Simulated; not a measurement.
# Os2Se, PBE: a self-consistent calculation at fixed positions

Program: an electronic-structure code (development build), plane waves with its own PAW datasets. The cell is a known structure type with other elements put in, at an estimated volume. It was generated, and needn't be a real material.

## Input

Lengths are in Å, energies in eV and positions fractional. Keys for the starting density, mixing and convergence are left out.

```yaml
crystal:
  lattice:
    - [0.0, 3.123596, 3.123596]
    - [3.123596, 0.0, 3.123596]
    - [3.123596, 3.123596, 0.0]
  atoms:
    - { symbol: Os, position: [0.25, 0.25, 0.25] }
    - { symbol: Os, position: [0.75, 0.75, 0.75] }
    - { symbol: Se, position: [0.0, 0.0, 0.0] }
kpoints:
  mp_grid: { grid: [5, 5, 5], shift: [0.0, 0.0, 0.0] }
magnetization:
  spin_polarized: false
scf:
  occupations: { method: fermi_dirac }
  lower_state_search: "off"
hamiltonian:
  pseudopotentials: { kind: paw }
  xc: pbe
basis:
  ecutwfc: 420
```

## Result

- Free energy: -28233.6595 eV per cell, -9411.2198 eV per atom (its zero depends on the PAW datasets)
- Energy extrapolated to zero smearing: -28233.5849 eV per cell
- Valence electrons: 48
- k-points at the start of the run: 10
- Spin: not polarised

Electrons near each atom are the smooth valence density's integral over a sphere (radii in Å: Os 1.40, Se 1.40). The spheres may overlap, only waves up to 11 Å⁻¹ are summed, and the values aren't ionic charges.

| Atom | Electrons |
|---|---|
| Os 1 | 14.45 |
| Os 2 | 14.45 |
| Se 3 | 15.15 |

Long-wave Fourier components of the smooth valence density, as its integral over the cell times exp(-iG·r), in electrons:

| h k l | d, Å | Re | Im |
|---|---|---|---|
| 0 0 1 | 3.607 | 11.9 | 0.00 |
| 0 1 0 | 3.607 | 11.9 | 0.00 |
| 1 0 0 | 3.607 | 11.9 | 0.00 |
| 1 1 1 | 3.607 | 11.9 | 0.00 |
| 0 1 1 | 3.124 | -7.73 | 0.00 |
| 1 0 1 | 3.124 | -7.73 | 0.00 |
| 1 1 0 | 3.124 | -7.73 | 0.00 |
| 0 1 -1 | 2.209 | 20.7 | 0.00 |
| 1 0 -1 | 2.209 | 20.7 | 0.00 |
| 1 1 2 | 2.209 | 20.7 | 0.00 |
| 1 2 1 | 2.209 | 20.7 | 0.00 |
| 1 -1 0 | 2.209 | 20.7 | 0.00 |
| 2 1 1 | 2.209 | 20.7 | 0.00 |
| 0 1 2 | 1.884 | 7.22 | 0.00 |

This state isn't known to be the ground state.
